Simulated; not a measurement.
# LaO6C3H3, a composed functional: a self-consistent calculation at fixed positions

Program: an electronic-structure code (development build), plane waves with its own PAW datasets. The cell is a known structure type with other elements put in, at an estimated volume. It was generated, and needn't be a real material.

## Input

Lengths are in Å, energies in eV and positions fractional. Keys for the starting density, mixing and convergence are left out.

```yaml
crystal:
  lattice:
    - [5.246097, 3.028831, 1.333956]
    - [-5.246097, 3.028831, 1.333956]
    - [0.0, -6.057671, 1.333956]
  atoms:
    - { symbol: La, position: [0.8458, 0.8457, 0.8458] }
    - { symbol: O, position: [0.9631, 0.5658, 0.9631] }
    - { symbol: O, position: [0.9631, 0.9631, 0.5658] }
    - { symbol: O, position: [0.5658, 0.9631, 0.9631] }
    - { symbol: O, position: [0.2575, 0.514, 0.2575] }
    - { symbol: O, position: [0.2575, 0.2575, 0.514] }
    - { symbol: O, position: [0.514, 0.2575, 0.2575] }
    - { symbol: C, position: [0.2319, 0.6942, 0.2319] }
    - { symbol: C, position: [0.2319, 0.2319, 0.6942] }
    - { symbol: C, position: [0.6942, 0.2319, 0.2319] }
    - { symbol: H, position: [0.468779, 0.984352, 0.468779] }
    - { symbol: H, position: [0.468779, 0.468779, 0.984351] }
    - { symbol: H, position: [0.984352, 0.468779, 0.468779] }
kpoints:
  mp_grid: { grid: [5, 5, 5], shift: [0.5, 0.5, 0.5] }
magnetization:
  spin_polarized: false
scf:
  occupations: { method: gaussian, width: 0.0396 }
  lower_state_search: "off"
hamiltonian:
  pseudopotentials: { kind: paw }
  xc:
    exchange: { pbe: { weight: 1.0, kappa: 0.85, mu: 0.1089 } }
    correlation: pbe
basis:
  ecutwfc: 420
```

## Result

- Free energy: -10270.1456 eV per cell, -790.0112 eV per atom (its zero depends on the PAW datasets)
- Energy extrapolated to zero smearing: -10270.1456 eV per cell
- Valence electrons: 62
- k-points at the start of the run: 39
- Spin: not polarised

Electrons near each atom are the smooth valence density's integral over a sphere (radii in Å: La 1.40, O 0.95, C 1.06, H 0.66). The spheres may overlap, only waves up to 11 Å⁻¹ are summed, and the values aren't ionic charges.

| Atom | Electrons |
|---|---|
| La 1 | 8.22 |
| O 2 | 6.01 |
| O 3 | 6.01 |
| O 4 | 6.01 |
| O 5 | 5.98 |
| O 6 | 5.98 |
| O 7 | 5.98 |
| C 8 | 5.74 |
| C 9 | 5.74 |
| C 10 | 5.74 |
| H 11 | 0.91 |
| H 12 | 0.91 |
| H 13 | 0.91 |

Long-wave Fourier components of the smooth valence density, as its integral over the cell times exp(-iG·r), in electrons:

| h k l | d, Å | Re | Im |
|---|---|---|---|
| 0 1 -1 | 5.246 | 5.48 | 0.00 |
| 1 -1 0 | 5.246 | 5.48 | 0.00 |
| 1 0 -1 | 5.246 | 5.48 | 0.00 |
| 0 0 1 | 3.662 | 1.72 | -3.61 |
| 1 0 0 | 3.662 | 1.72 | -3.61 |
| 0 1 0 | 3.662 | 1.71 | -3.61 |
| 1 -2 1 | 3.029 | -9.66 | -1.22 |
| 1 1 -2 | 3.029 | -9.66 | -1.22 |
| 2 -1 -1 | 3.029 | -9.66 | 1.22 |
| 1 -1 1 | 3.003 | -12.2 | 10.6 |
| 1 1 -1 | 3.003 | -12.2 | 10.6 |
| 1 -1 -1 | 3.003 | -12.2 | -10.6 |
| 0 2 -2 | 2.623 | 12.2 | 0.00 |
| 2 -2 0 | 2.623 | 12.2 | 0.00 |

This state isn't known to be the ground state.
